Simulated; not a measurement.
# B4Pd4Ir4, r2SCAN: a self-consistent calculation at fixed positions

Program: an electronic-structure code (development build), plane waves with its own PAW datasets. The cell is strained, with displaced atoms. It was generated, and needn't be a real material.

## Input

Lengths are in Å, energies in eV and positions fractional. Keys for the starting density, mixing and convergence are left out.

```yaml
crystal:
  lattice:
    - [-0.017884, 4.183728, 3.229474]
    - [0.001159, -4.205343, 3.258108]
    - [4.96948, -0.00019, -3.256587]
  atoms:
    - { symbol: B, position: [0.706103, 0.315456, 0.966227] }
    - { symbol: B, position: [0.327615, 0.718002, 0.02681] }
    - { symbol: B, position: [0.481685, 0.588077, 0.520419] }
    - { symbol: B, position: [0.072016, 0.954398, 0.461144] }
    - { symbol: Pd, position: [0.872715, 0.540428, 0.724067] }
    - { symbol: Pd, position: [0.813881, 0.140132, 0.273257] }
    - { symbol: Pd, position: [0.885854, 0.060138, 0.772995] }
    - { symbol: Pd, position: [0.281079, 0.114928, 0.224614] }
    - { symbol: Ir, position: [0.64927, 0.617489, 0.283203] }
    - { symbol: Ir, position: [0.333538, 0.368514, 0.717928] }
    - { symbol: Ir, position: [0.125187, 0.618654, 0.239199] }
    - { symbol: Ir, position: [0.379818, 0.90994, 0.773206] }
kpoints:
  mp_grid: { grid: [4, 4, 4], shift: [0.0, 0.5, 0.0] }
magnetization:
  spin_polarized: false
scf:
  occupations: { method: fermi_dirac }
  lower_state_search: "off"
hamiltonian:
  pseudopotentials: { kind: paw }
  xc: r2scan
basis:
  ecutwfc: 500
```

## Result

- Free energy: -76365.8433 eV per cell, -6363.8203 eV per atom (its zero depends on the PAW datasets)
- Energy extrapolated to zero smearing: -76365.7679 eV per cell
- Valence electrons: 152
- k-points at the start of the run: 32
- Spin: not polarised

Electrons near each atom are the smooth valence density's integral over a sphere (radii in Å: B 1.15, Pd 1.40, Ir 1.40). The spheres may overlap, only waves up to 11 Å⁻¹ are summed, and the values aren't ionic charges.

| Atom | Electrons |
|---|---|
| B 1 | 3.55 |
| B 2 | 3.47 |
| B 3 | 3.65 |
| B 4 | 3.79 |
| Pd 5 | 17.76 |
| Pd 6 | 17.73 |
| Pd 7 | 17.75 |
| Pd 8 | 17.78 |
| Ir 9 | 16.69 |
| Ir 10 | 16.67 |
| Ir 11 | 16.81 |
| Ir 12 | 16.64 |

Long-wave Fourier components of the smooth valence density, as its integral over the cell times exp(-iG·r), in electrons:

| h k l | d, Å | Re | Im |
|---|---|---|---|
| 0 0 1 | 4.961 | -2.77 | -0.26 |
| 0 1 -1 | 4.573 | 6.13 | -1.15 |
| 0 1 0 | 4.568 | 1.49 | -5.66 |
| 1 0 -1 | 4.559 | -0.03 | -4.95 |
| 1 0 0 | 4.534 | 7.67 | -0.91 |
| 1 -1 0 | 4.194 | -0.27 | -1.13 |
| 1 1 -1 | 3.244 | 1.83 | 4.88 |
| 1 -1 -1 | 3.210 | -5.52 | 0.67 |
| 1 -1 1 | 3.196 | -9.25 | -1.04 |
| 1 0 -2 | 2.786 | 2.65 | -0.74 |
| 0 1 -2 | 2.784 | -0.87 | -2.40 |
| 0 1 1 | 2.781 | 6.30 | -1.48 |
| 1 0 1 | 2.769 | -1.45 | -3.12 |
| 1 1 -2 | 2.721 | 2.28 | -8.13 |

This state isn't known to be the ground state.
